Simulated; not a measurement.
# O4Fe2, r2SCAN +U with spin-orbit coupling: a self-consistent calculation at fixed positions

Program: an electronic-structure code (development build), plane waves with its own PAW datasets. The cell is a known structure type with other elements put in, at an estimated volume. It was generated, and needn't be a real material.

## Input

Lengths are in Å, energies in eV and positions fractional. Keys for the starting density, mixing and convergence are left out.

```yaml
crystal:
  lattice:
    - [4.407925, 0.0, 0.0]
    - [0.0, 4.407925, 0.0]
    - [0.0, 0.0, 2.802648]
  atoms:
    - { symbol: O, position: [0.3, 0.3, 0.0] }
    - { symbol: O, position: [0.2, 0.8, 0.5] }
    - { symbol: O, position: [0.7, 0.7, 0.0] }
    - { symbol: O, position: [0.8, 0.2, 0.5] }
    - { symbol: Fe, position: [0.0, 0.0, 0.0], spin: 4, spin_axis: [1.0, 0.0, 0.0] }
    - { symbol: Fe, position: [0.5, 0.5, 0.5], spin: 4, spin_axis: [1.0, 0.0, 0.0] }
kpoints:
  mp_grid: { grid: [4, 4, 6], shift: [0.5, 0.5, 0.5] }
magnetization:
  noncollinear: true
  spin_orbit: true
scf:
  occupations: { method: fermi_dirac }
hamiltonian:
  pseudopotentials: { kind: paw_fr }
  xc: r2scan
  hubbard:
    projectors: all-electron-ortho-atomic
    sites: [{ species: Fe, l: d, u_eff: 3.49 }]
basis:
  ecutwfc: 500
```

## Result

- Free energy: -11236.9981 eV per cell, -1872.8330 eV per atom (its zero depends on the PAW datasets)
- Energy extrapolated to zero smearing: -11236.9834 eV per cell
- Valence electrons: 56
- k-points at the start of the run: 12
- Spin: spinor wavefunctions
- Total spin moment of the cell: about (8.0, 0.0, 0.0) μB

Electrons near each atom are the smooth valence density's integral over a sphere (radii in Å: O 0.95, Fe 1.40). The spheres may overlap, only waves up to 11 Å⁻¹ are summed, and the values aren't ionic charges. The spin moments are the program's own, under a smooth weight round each atom that overlaps its neighbours', so an atom can show some of a neighbour's spin and they needn't add up to the total.

| Atom | Electrons | Spin moment (x, y, z), μB |
|---|---|---|
| O 1 | 5.79 | 0.71, 0.00, 0.00 |
| O 2 | 5.79 | 0.71, 0.00, 0.00 |
| O 3 | 5.79 | 0.71, 0.00, 0.00 |
| O 4 | 5.79 | 0.71, 0.00, 0.00 |
| Fe 5 | 16.97 | 3.65, 0.00, 0.00 |
| Fe 6 | 16.97 | 3.65, 0.00, 0.00 |

Eigenvalues of the Hubbard occupation matrices (spin and orbital together):

- Fe 5 3d: 0.08 0.14 0.16 0.29 0.33 0.86 0.88 0.99 0.99 0.99
- Fe 6 3d: 0.08 0.14 0.16 0.29 0.33 0.86 0.88 0.99 0.99 0.99

Long-wave Fourier components of the smooth valence density, as its integral over the cell times exp(-iG·r), in electrons:

| h k l | d, Å | Re | Im |
|---|---|---|---|
| 1 1 0 | 3.117 | 24.2 | 0.00 |
| 1 -1 0 | 3.117 | 24.2 | 0.00 |
| 0 1 1 | 2.365 | 14.5 | 0.00 |
| 0 1 -1 | 2.365 | 14.5 | 0.00 |
| 1 0 1 | 2.365 | 14.5 | 0.00 |
| 1 0 -1 | 2.365 | 14.5 | 0.00 |
| 0 2 0 | 2.204 | 7.06 | 0.00 |
| 2 0 0 | 2.204 | 7.06 | 0.00 |
| 1 1 1 | 2.084 | -11.7 | 0.00 |
| 1 1 -1 | 2.084 | -11.7 | 0.00 |
| 1 -1 1 | 2.084 | 11.7 | 0.00 |
| 1 -1 -1 | 2.084 | 11.7 | 0.00 |
| 1 2 0 | 1.971 | 6.71 | 0.00 |
| 1 -2 0 | 1.971 | -6.71 | 0.00 |

This state isn't known to be the ground state.
